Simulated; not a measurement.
# ZrGe, r2SCAN with spin-orbit coupling: a self-consistent calculation at fixed positions

Program: an electronic-structure code (development build), plane waves with its own PAW datasets. The cell is a known structure type with other elements put in, then strained and with its atoms displaced. It was generated, and needn't be a real material.

## Input

Lengths are in Å, energies in eV and positions fractional. Keys for the starting density, mixing and convergence are left out.

```yaml
crystal:
  lattice:
    - [-0.016448, 3.508006, 0.020495]
    - [3.613985, -0.016448, 0.022892]
    - [1.780743, 1.729641, -2.736004]
  atoms:
    - { symbol: Zr, position: [0.429749, 0.416865, 0.145136] }
    - { symbol: Ge, position: [0.979876, 0.986285, 0.007695] }
kpoints:
  mp_grid: { grid: [6, 6, 6], shift: [0.0, 0.0, 0.0] }
magnetization:
  noncollinear: true
  spin_orbit: true
scf:
  occupations: { method: fermi_dirac }
hamiltonian:
  pseudopotentials: { kind: paw_fr }
  xc: r2scan
basis:
  ecutwfc: 500
```

## Result

- Free energy: -8490.6673 eV per cell, -4245.3336 eV per atom (its zero depends on the PAW datasets)
- Energy extrapolated to zero smearing: -8490.6632 eV per cell
- Valence electrons: 26
- k-points at the start of the run: 112
- Spin: spinor wavefunctions, with every site's spin moment under 0.01 μB

Electrons near each atom are the smooth valence density's integral over a sphere (radii in Å: Zr 1.40, Ge 1.40). The spheres may overlap, only waves up to 11 Å⁻¹ are summed, and the values aren't ionic charges.

| Atom | Electrons |
|---|---|
| Zr 1 | 10.44 |
| Ge 2 | 13.74 |

Long-wave Fourier components of the smooth valence density, as its integral over the cell times exp(-iG·r), in electrons:

| h k l | d, Å | Re | Im |
|---|---|---|---|
| 0 1 0 | 3.041 | 4.59 | -2.17 |
| 0 1 1 | 3.005 | 4.27 | 2.64 |
| 1 0 0 | 2.976 | 4.34 | -1.29 |
| 1 0 1 | 2.944 | 4.47 | 3.41 |
| 0 0 1 | 2.757 | 12.6 | -4.66 |
| 1 -1 0 | 2.529 | 13.4 | -0.02 |
| 1 1 1 | 2.505 | 13.2 | 1.66 |
| 1 1 0 | 1.871 | 8.24 | 3.68 |
| 1 -1 1 | 1.864 | 8.32 | -2.32 |
| 1 -1 -1 | 1.863 | 8.62 | 2.60 |
| 1 1 2 | 1.838 | 8.42 | -1.20 |
| 0 2 1 | 1.807 | 9.08 | 1.15 |
| 2 0 1 | 1.754 | 8.67 | 1.25 |
| 0 1 -1 | 1.647 | 5.75 | -1.19 |

This state isn't known to be the ground state.
